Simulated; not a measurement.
# Br2CH2, r2SCAN: a self-consistent calculation at fixed positions

Program: an electronic-structure code (development build), plane waves with its own PAW datasets. The cell is a known structure type with other elements put in, at an estimated volume. It was generated, and needn't be a real material.

## Input

Lengths are in Å, energies in eV and positions fractional. Keys for the starting density, mixing and convergence are left out.

```yaml
crystal:
  lattice:
    - [-3.351926, 0.0, 2.168372]
    - [3.351926, 0.0, 2.168372]
    - [0.0, 5.941742, 2.168372]
  atoms:
    - { symbol: Br, position: [0.10695, 0.10695, 0.27046] }
    - { symbol: Br, position: [0.37741, 0.37741, 0.72954] }
    - { symbol: C, position: [0.99674, 0.99674, 0.0] }
    - { symbol: H, position: [0.76458, 0.98842, 0.0] }
    - { symbol: H, position: [0.98842, 0.76458, 0.0] }
kpoints:
  mp_grid: { grid: [5, 5, 3], shift: [0.0, 0.0, 0.5] }
magnetization:
  spin_polarized: false
scf:
  occupations: { method: fermi_dirac, width: 0.0749 }
  lower_state_search: "off"
hamiltonian:
  pseudopotentials: { kind: paw }
  xc: r2scan
basis:
  ecutwfc: 500
```

## Result

- Free energy: -5868.3131 eV per cell, -1173.6626 eV per atom (its zero depends on the PAW datasets)
- Energy extrapolated to zero smearing: -5868.3131 eV per cell
- Valence electrons: 20
- k-points at the start of the run: 24
- Spin: not polarised

Electrons near each atom are the smooth valence density's integral over a sphere (radii in Å: Br 1.40, C 1.06, H 0.66). The spheres may overlap, only waves up to 11 Å⁻¹ are summed, and the values aren't ionic charges.

| Atom | Electrons |
|---|---|
| Br 1 | 6.20 |
| Br 2 | 6.20 |
| C 3 | 4.64 |
| H 4 | 1.15 |
| H 5 | 1.15 |

Long-wave Fourier components of the smooth valence density, as its integral over the cell times exp(-iG·r), in electrons:

| h k l | d, Å | Re | Im |
|---|---|---|---|
| 0 0 1 | 5.942 | 3.70 | 0.00 |
| 0 1 0 | 3.482 | 3.61 | -3.87 |
| 0 1 1 | 3.482 | 3.61 | -3.87 |
| 1 0 0 | 3.482 | 3.61 | -3.87 |
| 1 0 1 | 3.482 | 3.61 | -3.87 |
| 1 -1 0 | 3.352 | 9.41 | 0.00 |
| 0 0 2 | 2.971 | -1.99 | 0.00 |
| 1 -1 1 | 2.919 | 1.91 | 0.00 |
| 1 -1 -1 | 2.919 | 1.91 | 0.00 |
| 0 1 2 | 2.681 | 2.47 | 4.48 |
| 0 1 -1 | 2.681 | 2.47 | 4.48 |
| 1 0 2 | 2.681 | 2.47 | 4.48 |
| 1 0 -1 | 2.681 | 2.47 | 4.48 |
| 1 -1 2 | 2.223 | -0.69 | 0.00 |

This state isn't known to be the ground state.
